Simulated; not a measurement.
# Cu2Pt4, RPBE: a self-consistent calculation at fixed positions

Program: an electronic-structure code (development build), plane waves with its own PAW datasets. The cell is a known structure type with other elements put in, at an estimated volume. It was generated, and needn't be a real material.

## Input

Lengths are in Å, energies in eV and positions fractional. Keys for the starting density, mixing and convergence are left out.

```yaml
crystal:
  lattice:
    - [5.10284803, 0.0, 0.0]
    - [0.0, 5.10284803, 0.0]
    - [0.0, 0.0, 3.32062496]
  atoms:
    - { symbol: Cu, position: [0.0, 0.0, 0.0] }
    - { symbol: Cu, position: [0.5, 0.5, 0.5] }
    - { symbol: Pt, position: [0.303, 0.303, 0.0] }
    - { symbol: Pt, position: [0.197, 0.803, 0.5] }
    - { symbol: Pt, position: [0.697, 0.697, 0.0] }
    - { symbol: Pt, position: [0.803, 0.197, 0.5] }
kpoints:
  mp_grid: { grid: [4, 4, 5], shift: [0.0, 0.0, 0.5] }
magnetization:
  spin_polarized: false
scf:
  occupations: { method: fermi_dirac, width: 0.0252 }
  lower_state_search: "off"
hamiltonian:
  pseudopotentials: { kind: paw }
  xc: rpbe
basis:
  ecutwfc: 420
```

## Result

- Free energy: -63397.9548 eV per cell, -10566.3258 eV per atom (its zero depends on the PAW datasets)
- Energy extrapolated to zero smearing: -63397.9461 eV per cell
- Valence electrons: 110
- k-points at the start of the run: 18
- Spin: not polarised

Electrons near each atom are the smooth valence density's integral over a sphere (radii in Å: Cu 1.40, Pt 1.40). The spheres may overlap, only waves up to 11 Å⁻¹ are summed, and the values aren't ionic charges.

| Atom | Electrons |
|---|---|
| Cu 1 | 20.88 |
| Cu 2 | 20.88 |
| Pt 3 | 17.32 |
| Pt 4 | 17.32 |
| Pt 5 | 17.32 |
| Pt 6 | 17.32 |

Long-wave Fourier components of the smooth valence density, as its integral over the cell times exp(-iG·r), in electrons:

| h k l | d, Å | Re | Im |
|---|---|---|---|
| 1 1 0 | 3.608 | 36.5 | 0.00 |
| 1 -1 0 | 3.608 | 36.5 | 0.00 |
| 0 1 1 | 2.783 | 14.8 | 0.00 |
| 0 1 -1 | 2.783 | 14.8 | 0.00 |
| 1 0 1 | 2.783 | 14.8 | 0.00 |
| 1 0 -1 | 2.783 | 14.8 | 0.00 |
| 0 2 0 | 2.551 | -1.88 | 0.00 |
| 2 0 0 | 2.551 | -1.88 | 0.00 |
| 1 1 1 | 2.443 | -30.9 | 0.00 |
| 1 1 -1 | 2.443 | -30.9 | 0.00 |
| 1 -1 1 | 2.443 | 30.9 | 0.00 |
| 1 -1 -1 | 2.443 | 30.9 | 0.00 |
| 1 2 0 | 2.282 | 18.5 | 0.00 |
| 1 -2 0 | 2.282 | -18.5 | 0.00 |

This state isn't known to be the ground state.
